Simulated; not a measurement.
# Cr2Ce2Si2, PBE +U: a self-consistent calculation at fixed positions

Program: an electronic-structure code (development build), plane waves with its own PAW datasets. The cell is a known structure type with other elements put in, at an estimated volume. It was generated, and needn't be a real material.

## Input

Lengths are in Å, energies in eV and positions fractional. Keys for the starting density, mixing and convergence are left out.

```yaml
crystal:
  lattice:
    - [4.11754011, 0.0, 0.0]
    - [0.0, 4.11754011, 0.0]
    - [0.0, 0.0, 6.76347818]
  atoms:
    - { symbol: Cr, position: [0.75, 0.25, 0.0] }
    - { symbol: Cr, position: [0.25, 0.75, 0.0] }
    - { symbol: Ce, position: [0.25, 0.25, 0.676] }
    - { symbol: Ce, position: [0.75, 0.75, 0.324] }
    - { symbol: Si, position: [0.25, 0.25, 0.173] }
    - { symbol: Si, position: [0.75, 0.75, 0.827] }
kpoints:
  mp_grid: { grid: [5, 5, 3], shift: [0.0, 0.0, 0.5] }
magnetization:
  spin_polarized: true
scf:
  occupations: { method: fermi_dirac, width: 0.0419 }
hamiltonian:
  pseudopotentials: { kind: paw }
  xc: pbe
  hubbard:
    projectors: all-electron-ortho-atomic
    sites:
      - { species: Ce, l: f, u: 6.99, j: 0.82 }
      - { species: Cr, l: d, u: 4.06, j: 0.76 }
basis:
  ecutwfc: 420
```

## Result

- Free energy: -21173.1525 eV per cell, -3528.8587 eV per atom (its zero depends on the PAW datasets)
- Energy extrapolated to zero smearing: -21173.1407 eV per cell
- Valence electrons: 60
- k-points at the start of the run: 38 (the crystal's symmetry wasn't imposed)
- Spin: collinear
- Total spin moment of the cell: about 2.4 μB

Electrons near each atom are the smooth valence density's integral over a sphere (radii in Å: Cr 1.40, Ce 1.40, Si 1.40). The spheres may overlap, only waves up to 11 Å⁻¹ are summed, and the values aren't ionic charges. The spin moments are the program's own, from other spheres that don't overlap.

| Atom | Electrons | Spin moment, μB |
|---|---|---|
| Cr 1 | 13.80 | 3.16 |
| Cr 2 | 13.81 | -3.12 |
| Ce 3 | 9.44 | 1.04 |
| Ce 4 | 9.44 | 1.04 |
| Si 5 | 3.85 | -0.01 |
| Si 6 | 3.85 | -0.01 |

Long-wave Fourier components of the smooth valence density, as its integral over the cell times exp(-iG·r), in electrons:

| h k l | d, Å | Re | Im |
|---|---|---|---|
| 0 0 1 | 6.763 | 19.9 | 0.00 |
| 0 1 0 | 4.117 | 0.00 | 0.04 |
| 1 0 0 | 4.117 | 0.00 | -0.04 |
| 0 1 1 | 3.517 | 7.44 | -0.02 |
| 0 1 -1 | 3.517 | -7.44 | -0.02 |
| 1 0 1 | 3.517 | 7.44 | 0.02 |
| 1 0 -1 | 3.517 | -7.44 | 0.02 |
| 0 0 2 | 3.382 | 11.7 | 0.00 |
| 1 1 0 | 2.912 | 7.72 | 0.00 |
| 1 -1 0 | 2.912 | -7.72 | 0.00 |
| 1 1 1 | 2.674 | 20.0 | 0.00 |
| 1 1 -1 | 2.674 | 20.0 | 0.00 |
| 1 -1 1 | 2.674 | -20.0 | 0.00 |
| 1 -1 -1 | 2.674 | -20.0 | 0.00 |

This state isn't known to be the ground state. An open f shell has many self-consistent states, and a run often ends in a higher one.
